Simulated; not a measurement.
# SiAg3, revPBE0: a self-consistent calculation at fixed positions

Program: an electronic-structure code (development build), plane waves with its own PAW datasets. The system is an isolated atom, molecule or cluster in a periodic box.

## Input

Lengths are in Å, energies in eV and positions fractional. Keys for the starting density, mixing and convergence are left out.

```yaml
crystal:
  lattice:
    - [13.806908, 0.0, 0.0]
    - [0.0, 13.675476, 0.0]
    - [0.0, 0.0, 13.496124]
  atoms:
    - { symbol: Si, position: [0.576233145, 0.5183859, 0.577830385] }
    - { symbol: Ag, position: [0.524934682, 0.412410928, 0.451989936] }
    - { symbol: Ag, position: [0.591514952, 0.587589072, 0.417891492] }
    - { symbol: Ag, position: [0.408485048, 0.489574815, 0.582108508] }
kpoints:
  mp_grid: { grid: [1, 1, 1], shift: [0, 0, 0] }
magnetization:
  spin_polarized: false
scf:
  occupations: { method: fermi_dirac }
hamiltonian:
  pseudopotentials: { kind: paw }
  xc: revpbe0
basis:
  ecutwfc: 420
```

## Result

- Free energy: -23424.6230 eV per cell, -5856.1557 eV per atom (its zero depends on the PAW datasets)
- Valence electrons: 61
- k-points at the start of the run: 1
- Spin: not polarised

Electrons near each atom are the smooth valence density's integral over a sphere (radii in Å: Si 1.40, Ag 1.40). The spheres may overlap, only waves up to 11 Å⁻¹ are summed, and the values aren't ionic charges.

| Atom | Electrons |
|---|---|
| Si 1 | 3.26 |
| Ag 2 | 18.13 |
| Ag 3 | 18.06 |
| Ag 4 | 18.07 |

Long-wave Fourier components of the smooth valence density, as its integral over the cell times exp(-iG·r), in electrons:

| h k l | d, Å | Re | Im |
|---|---|---|---|
| 1 0 0 | 13.807 | -52.9 | 4.73 |
| 0 1 0 | 13.675 | -54.0 | -0.77 |
| 0 0 1 | 13.496 | -53.4 | -3.61 |
| 1 1 0 | 9.716 | 42.2 | -0.69 |
| 1 -1 0 | 9.716 | 51.2 | -4.74 |
| 1 0 1 | 9.651 | 56.1 | -0.51 |
| 1 0 -1 | 9.651 | 36.8 | -7.94 |
| 0 1 1 | 9.606 | 49.3 | 3.05 |
| 0 1 -1 | 9.606 | 44.9 | -0.14 |
| 1 1 1 | 7.885 | -47.4 | -0.35 |
| 1 1 -1 | 7.885 | -27.1 | 0.28 |
| 1 -1 1 | 7.885 | -51.9 | 1.41 |
| 1 -1 -1 | 7.885 | -37.4 | 8.52 |
| 2 0 0 | 6.904 | 32.7 | -7.93 |

This state isn't known to be the ground state.
